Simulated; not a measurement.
# BiErSe2, a composed functional: a self-consistent calculation at fixed positions

Program: an electronic-structure code (development build), plane waves with its own PAW datasets. The cell is a known structure type with other elements put in, at an estimated volume. It was generated, and needn't be a real material.

## Input

Lengths are in Å, energies in eV and positions fractional. Keys for the starting density, mixing and convergence are left out.

```yaml
crystal:
  lattice:
    - [2.04315187, 3.53883625, 0.0]
    - [-2.04315187, 3.53883625, 0.0]
    - [0.0, -2.35922384, 7.28767869]
  atoms:
    - { symbol: Bi, position: [0.0, 0.0, 0.0] }
    - { symbol: Er, position: [0.5, 0.5, 0.5] }
    - { symbol: Se, position: [0.73773, 0.73773, 0.21319] }
    - { symbol: Se, position: [0.26227, 0.26227, 0.78681] }
kpoints:
  mp_grid: { grid: [5, 5, 3], shift: [0.5, 0.5, 0.5] }
magnetization:
  spin_polarized: false
scf:
  occupations: { method: fermi_dirac, width: 0.0203 }
  lower_state_search: "off"
hamiltonian:
  pseudopotentials: { kind: paw }
  xc: { exchange: rpw86, correlation: lda }
basis:
  ecutwfc: 420
```

## Result

- Free energy: -35896.5247 eV per cell, -8974.1312 eV per atom (its zero depends on the PAW datasets)
- Energy extrapolated to zero smearing: -35896.5037 eV per cell
- Valence electrons: 69
- k-points at the start of the run: 24
- Spin: not polarised

Electrons near each atom are the smooth valence density's integral over a sphere (radii in Å: Bi 1.40, Er 1.40, Se 1.40). The spheres may overlap, only waves up to 11 Å⁻¹ are summed, and the values aren't ionic charges.

| Atom | Electrons |
|---|---|
| Bi 1 | 12.84 |
| Er 2 | 20.03 |
| Se 3 | 15.18 |
| Se 4 | 15.18 |

Long-wave Fourier components of the smooth valence density, as its integral over the cell times exp(-iG·r), in electrons:

| h k l | d, Å | Re | Im |
|---|---|---|---|
| 0 0 1 | 7.288 | -0.14 | 0.00 |
| 0 0 2 | 3.644 | 3.72 | 0.00 |
| 0 1 0 | 3.493 | -8.69 | 0.00 |
| 1 0 0 | 3.493 | -8.69 | 0.00 |
| 1 1 -1 | 3.493 | -8.69 | 0.00 |
| 1 1 0 | 3.367 | 1.24 | 0.00 |
| 0 1 -1 | 3.367 | 1.25 | 0.00 |
| 1 0 -1 | 3.367 | 1.25 | 0.00 |
| 0 1 1 | 2.971 | 43.2 | 0.00 |
| 1 0 1 | 2.971 | 43.2 | 0.00 |
| 1 1 -2 | 2.971 | 43.2 | 0.00 |
| 1 1 1 | 2.751 | -14.4 | 0.00 |
| 0 1 -2 | 2.751 | -14.4 | 0.00 |
| 1 0 -2 | 2.751 | -14.4 | 0.00 |

This state isn't known to be the ground state.
